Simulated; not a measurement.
# Se6Cl2Ga2Tl4, r2SCAN: a self-consistent calculation at fixed positions

Program: an electronic-structure code (development build), plane waves with its own PAW datasets. The cell is a known structure type with other elements put in, then strained and with its atoms displaced. It was generated, and needn't be a real material.

## Input

Lengths are in Å, energies in eV and positions fractional. Keys for the starting density, mixing and convergence are left out.

```yaml
crystal:
  lattice:
    - [7.830035, -0.003967, 0.00981]
    - [-0.002043, 4.036514, -0.002085]
    - [-2.663421, -0.004124, 10.643465]
  atoms:
    - { symbol: Se, position: [0.053207, 0.312863, 0.173419] }
    - { symbol: Se, position: [0.003829, 0.732874, 0.856192] }
    - { symbol: Se, position: [0.235131, 0.330647, 0.687251] }
    - { symbol: Se, position: [0.836419, 0.701141, 0.310989] }
    - { symbol: Cl, position: [0.567027, 0.349738, 0.873544] }
    - { symbol: Cl, position: [0.356199, 0.824174, 0.102935] }
    - { symbol: Ga, position: [0.010458, 0.226387, 0.398249] }
    - { symbol: Ga, position: [0.964746, 0.701654, 0.582348] }
    - { symbol: Se, position: [0.717608, 0.256308, 0.575169] }
    - { symbol: Se, position: [0.36045, 0.797395, 0.45079] }
    - { symbol: Tl, position: [0.520452, 0.286625, 0.316538] }
    - { symbol: Tl, position: [0.456815, 0.752201, 0.662346] }
    - { symbol: Tl, position: [0.180958, 0.302825, 0.942053] }
    - { symbol: Tl, position: [0.856166, 0.7725, 0.063783] }
kpoints:
  mp_grid: { grid: [3, 5, 2], shift: [0.0, 0.0, 0.0] }
magnetization:
  spin_polarized: false
scf:
  occupations: { method: gaussian, width: 0.0108 }
  lower_state_search: "off"
hamiltonian:
  pseudopotentials: { kind: paw }
  xc: r2scan
basis:
  ecutwfc: 500
```

## Result

- Free energy: -88450.1813 eV per cell, -6317.8701 eV per atom (its zero depends on the PAW datasets)
- Energy extrapolated to zero smearing: -88450.1810 eV per cell
- Valence electrons: 188
- k-points at the start of the run: 16
- Spin: not polarised

Electrons near each atom are the smooth valence density's integral over a sphere (radii in Å: Se 1.40, Cl 1.28, Ga 1.40, Tl 1.40). The spheres may overlap, only waves up to 11 Å⁻¹ are summed, and the values aren't ionic charges.

| Atom | Electrons |
|---|---|
| Se 1 | 15.12 |
| Se 2 | 15.24 |
| Se 3 | 15.10 |
| Se 4 | 15.10 |
| Cl 5 | 6.16 |
| Cl 6 | 6.19 |
| Ga 7 | 11.88 |
| Ga 8 | 11.71 |
| Se 9 | 14.94 |
| Se 10 | 15.18 |
| Tl 11 | 11.23 |
| Tl 12 | 11.48 |
| Tl 13 | 11.37 |
| Tl 14 | 11.32 |

Long-wave Fourier components of the smooth valence density, as its integral over the cell times exp(-iG·r), in electrons:

| h k l | d, Å | Re | Im |
|---|---|---|---|
| 0 0 1 | 10.647 | -23.1 | -1.04 |
| 1 0 0 | 7.598 | 29.0 | -7.67 |
| 1 0 -1 | 7.041 | 2.66 | 0.41 |
| 1 0 1 | 5.580 | 31.9 | -15.0 |
| 0 0 2 | 5.323 | 2.20 | -2.11 |
| 1 0 -2 | 4.959 | 0.30 | -0.89 |
| 0 1 0 | 4.037 | -18.8 | 2.00 |
| 1 0 2 | 3.936 | 0.40 | 4.70 |
| 2 0 -1 | 3.888 | -11.4 | -5.29 |
| 2 0 0 | 3.799 | 19.6 | 15.6 |
| 0 1 -1 | 3.776 | 1.89 | 6.78 |
| 0 1 1 | 3.773 | -5.70 | -3.93 |
| 1 -1 0 | 3.567 | 1.99 | -2.80 |
| 1 1 0 | 3.563 | -20.4 | 4.34 |

This state isn't known to be the ground state.
